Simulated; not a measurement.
# C5NH4, a composed functional: a self-consistent calculation at fixed positions

Program: an electronic-structure code (development build), plane waves with its own PAW datasets. The system is an isolated atom, molecule or cluster in a periodic box.

## Input

Lengths are in Å, energies in eV and positions fractional. Keys for the starting density, mixing and convergence are left out.

```yaml
crystal:
  lattice:
    - [12.214469, 0.0, 0.0]
    - [0.0, 9.512463, 0.0]
    - [0.0, 0.0, 13.814979]
  atoms:
    - { symbol: C, position: [0.560102132, 0.522254639, 0.548885668] }
    - { symbol: C, position: [0.562564257, 0.515639823, 0.44174235] }
    - { symbol: C, position: [0.467901369, 0.482247047, 0.396105677] }
    - { symbol: C, position: [0.365788404, 0.461493682, 0.453463162], spin: 1.0 }
    - { symbol: "N", position: [0.366733801, 0.462698225, 0.543838399] }
    - { symbol: C, position: [0.456372604, 0.496485002, 0.597516124] }
    - { symbol: H, position: [0.62913034, 0.538506318, 0.588317807] }
    - { symbol: H, position: [0.634211596, 0.534100974, 0.400325973] }
    - { symbol: H, position: [0.461062258, 0.478639337, 0.322829314] }
    - { symbol: H, position: [0.462017358, 0.502497918, 0.677170686] }
kpoints:
  mp_grid: { grid: [1, 1, 1], shift: [0, 0, 0] }
magnetization:
  spin_polarized: true
scf:
  occupations: { method: gaussian, width: 0.0241 }
hamiltonian:
  pseudopotentials: { kind: paw }
  xc: { exchange: pbe, correlation: pbe, exx: { coeff: 0.312 } }
basis:
  ecutwfc: 420
```

## Result

- Free energy: -1699.0993 eV per cell, -169.9099 eV per atom (its zero depends on the PAW datasets)
- Valence electrons: 29
- k-points at the start of the run: 1
- Spin: collinear
- Total spin moment of the cell: about 1.0 μB

Electrons near each atom are the smooth valence density's integral over a sphere (radii in Å: C 1.06, N 1.02, H 0.66). The spheres may overlap, only waves up to 11 Å⁻¹ are summed, and the values aren't ionic charges. The spin moments are the program's own, from other spheres that don't overlap.

| Atom | Electrons | Spin moment, μB |
|---|---|---|
| C 1 | 4.53 | -0.01 |
| C 2 | 4.63 | 0.01 |
| C 3 | 4.68 | 0.02 |
| C 4 | 4.55 | 0.21 |
| N 5 | 5.59 | 0.06 |
| C 6 | 4.63 | 0.03 |
| H 7 | 0.97 | 0.00 |
| H 8 | 0.91 | 0.00 |
| H 9 | 0.98 | 0.00 |
| H 10 | 0.86 | 0.00 |

Long-wave Fourier components of the smooth valence density, as its integral over the cell times exp(-iG·r), in electrons:

| h k l | d, Å | Re | Im |
|---|---|---|---|
| 0 0 1 | 13.815 | -24.6 | -0.17 |
| 1 0 0 | 12.214 | -23.6 | -4.64 |
| 0 1 0 | 9.512 | -27.0 | -1.37 |
| 1 0 1 | 9.151 | 20.3 | 4.28 |
| 1 0 -1 | 9.151 | 19.4 | 3.82 |
| 0 1 1 | 7.835 | 22.6 | 1.35 |
| 0 1 -1 | 7.835 | 23.2 | 1.07 |
| 1 1 0 | 7.505 | 19.8 | 5.07 |
| 1 -1 0 | 7.505 | 24.3 | 3.45 |
| 0 0 2 | 6.907 | 14.4 | -0.01 |
| 1 1 1 | 6.595 | -16.6 | -4.58 |
| 1 1 -1 | 6.595 | -16.4 | -4.20 |
| 1 -1 1 | 6.595 | -21.2 | -3.25 |
| 1 -1 -1 | 6.595 | -19.8 | -2.82 |

This state isn't known to be the ground state.
